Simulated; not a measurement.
# Fe2O2Cl2, r2SCAN +U: a self-consistent calculation at fixed positions

Program: an electronic-structure code (development build), plane waves with its own PAW datasets. The cell is strained, with displaced atoms. It was generated, and needn't be a real material.

## Input

Lengths are in Å, energies in eV and positions fractional. Keys for the starting density, mixing and convergence are left out.

```yaml
crystal:
  lattice:
    - [3.705632, -0.023287, 0.047913]
    - [-0.049369, 7.993157, 0.070716]
    - [0.042163, 0.029354, 3.276104]
  atoms:
    - { symbol: Fe, position: [0.010981, 0.048491, 0.50004], spin: 4.0 }
    - { symbol: Fe, position: [0.547215, 0.890433, 0.01232], spin: -4.0 }
    - { symbol: O, position: [0.997317, 0.90462, 0.965961], spin: 0.0 }
    - { symbol: O, position: [0.516228, 0.061265, 0.520735], spin: 0.0 }
    - { symbol: Cl, position: [0.027736, 0.29481, 0.006536], spin: 0.0 }
    - { symbol: Cl, position: [0.475183, 0.682835, 0.495541], spin: 0.0 }
kpoints:
  mp_grid: { grid: [5, 3, 6], shift: [0.5, 0.5, 0.5] }
magnetization:
  spin_polarized: true
scf:
  occupations: { method: fermi_dirac }
hamiltonian:
  pseudopotentials: { kind: paw }
  xc: r2scan
  hubbard:
    projectors: all-electron-ortho-atomic
    sites: [{ species: Fe, l: d, u: 4.39, j: 0.7 }]
basis:
  ecutwfc: 500
```

## Result

- Free energy: -12274.1143 eV per cell, -2045.6857 eV per atom (its zero depends on the PAW datasets)
- Energy extrapolated to zero smearing: -12274.1141 eV per cell
- Valence electrons: 58
- k-points at the start of the run: 45
- Spin: collinear
- Total spin moment of the cell: about 0.0 μB

Electrons near each atom are the smooth valence density's integral over a sphere (radii in Å: Fe 1.40, O 0.95, Cl 1.28). The spheres may overlap, only waves up to 11 Å⁻¹ are summed, and the values aren't ionic charges. The spin moments are the program's own, from other spheres that don't overlap.

| Atom | Electrons | Spin moment, μB |
|---|---|---|
| Fe 1 | 16.13 | 3.77 |
| Fe 2 | 16.34 | -3.54 |
| O 3 | 5.96 | -0.05 |
| O 4 | 5.83 | 0.01 |
| Cl 5 | 6.17 | 0.25 |
| Cl 6 | 6.29 | -0.21 |

Long-wave Fourier components of the smooth valence density, as its integral over the cell times exp(-iG·r), in electrons:

| h k l | d, Å | Re | Im |
|---|---|---|---|
| 0 1 0 | 7.992 | 31.4 | 5.69 |
| 0 2 0 | 3.996 | 11.1 | 5.42 |
| 1 0 0 | 3.704 | 0.48 | 1.93 |
| 1 -1 0 | 3.377 | 4.97 | 16.5 |
| 1 1 0 | 3.345 | 0.14 | -10.7 |
| 0 0 1 | 3.275 | -0.09 | 0.45 |
| 0 1 1 | 3.050 | -1.92 | 8.69 |
| 0 1 -1 | 3.011 | -2.27 | 7.15 |
| 1 -2 0 | 2.734 | 8.04 | 6.56 |
| 1 2 0 | 2.700 | 1.43 | -4.35 |
| 0 3 0 | 2.664 | 7.04 | 2.22 |
| 0 2 1 | 2.556 | -7.92 | 26.2 |
| 0 2 -1 | 2.511 | -8.45 | 24.4 |
| 1 0 1 | 2.486 | -6.54 | 4.27 |

This state isn't known to be the ground state.
